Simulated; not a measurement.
# EuC2, r2SCAN: a self-consistent calculation at fixed positions

Program: an electronic-structure code (development build), plane waves with its own PAW datasets. The cell is a known structure type with other elements put in, at an estimated volume. It was generated, and needn't be a real material.

## Input

Lengths are in Å, energies in eV and positions fractional. Keys for the starting density, mixing and convergence are left out.

```yaml
crystal:
  lattice:
    - [0.0, 3.992086, 0.0]
    - [3.992086, 0.0, 0.0]
    - [1.996043, 1.996043, -3.334518]
  atoms:
    - { symbol: Eu, position: [0.0, 0.0, 0.0] }
    - { symbol: C, position: [0.403, 0.403, 0.194] }
    - { symbol: C, position: [0.597, 0.597, 0.806] }
kpoints:
  mp_grid: { grid: [5, 5, 5], shift: [0.0, 0.0, 0.5] }
magnetization:
  spin_polarized: false
scf:
  occupations: { method: fermi_dirac }
  lower_state_search: standard
hamiltonian:
  pseudopotentials: { kind: paw }
  xc: r2scan
basis:
  ecutwfc: 500
```

## Result

- Free energy: -9276.7884 eV per cell, -3092.2628 eV per atom (its zero depends on the PAW datasets)
- Energy extrapolated to zero smearing: -9276.7270 eV per cell
- Valence electrons: 25
- k-points at the start of the run: 63 (the crystal's symmetry wasn't imposed)
- Spin: not polarised

Electrons near each atom are the smooth valence density's integral over a sphere (radii in Å: Eu 1.40, C 1.06). The spheres may overlap, only waves up to 11 Å⁻¹ are summed, and the values aren't ionic charges.

| Atom | Electrons |
|---|---|
| Eu 1 | 14.61 |
| C 2 | 4.15 |
| C 3 | 4.15 |

Long-wave Fourier components of the smooth valence density, as its integral over the cell times exp(-iG·r), in electrons:

| h k l | d, Å | Re | Im |
|---|---|---|---|
| 0 1 0 | 3.425 | 6.30 | 0.00 |
| 0 1 1 | 3.425 | 6.29 | 0.00 |
| 1 0 0 | 3.425 | 6.30 | 0.00 |
| 1 0 1 | 3.425 | 6.30 | 0.00 |
| 0 0 1 | 3.334 | 12.0 | 0.00 |
| 1 1 1 | 2.823 | 13.6 | 0.00 |
| 1 -1 0 | 2.823 | 13.6 | 0.00 |
| 1 1 0 | 2.155 | 7.58 | 0.00 |
| 1 1 2 | 2.155 | 7.59 | 0.00 |
| 1 -1 1 | 2.155 | 7.58 | 0.00 |
| 1 -1 -1 | 2.155 | 7.59 | 0.00 |
| 0 2 1 | 1.996 | 8.33 | 0.00 |
| 2 0 1 | 1.996 | 8.32 | 0.00 |
| 0 1 2 | 1.942 | 6.15 | 0.00 |

This state isn't known to be the ground state.
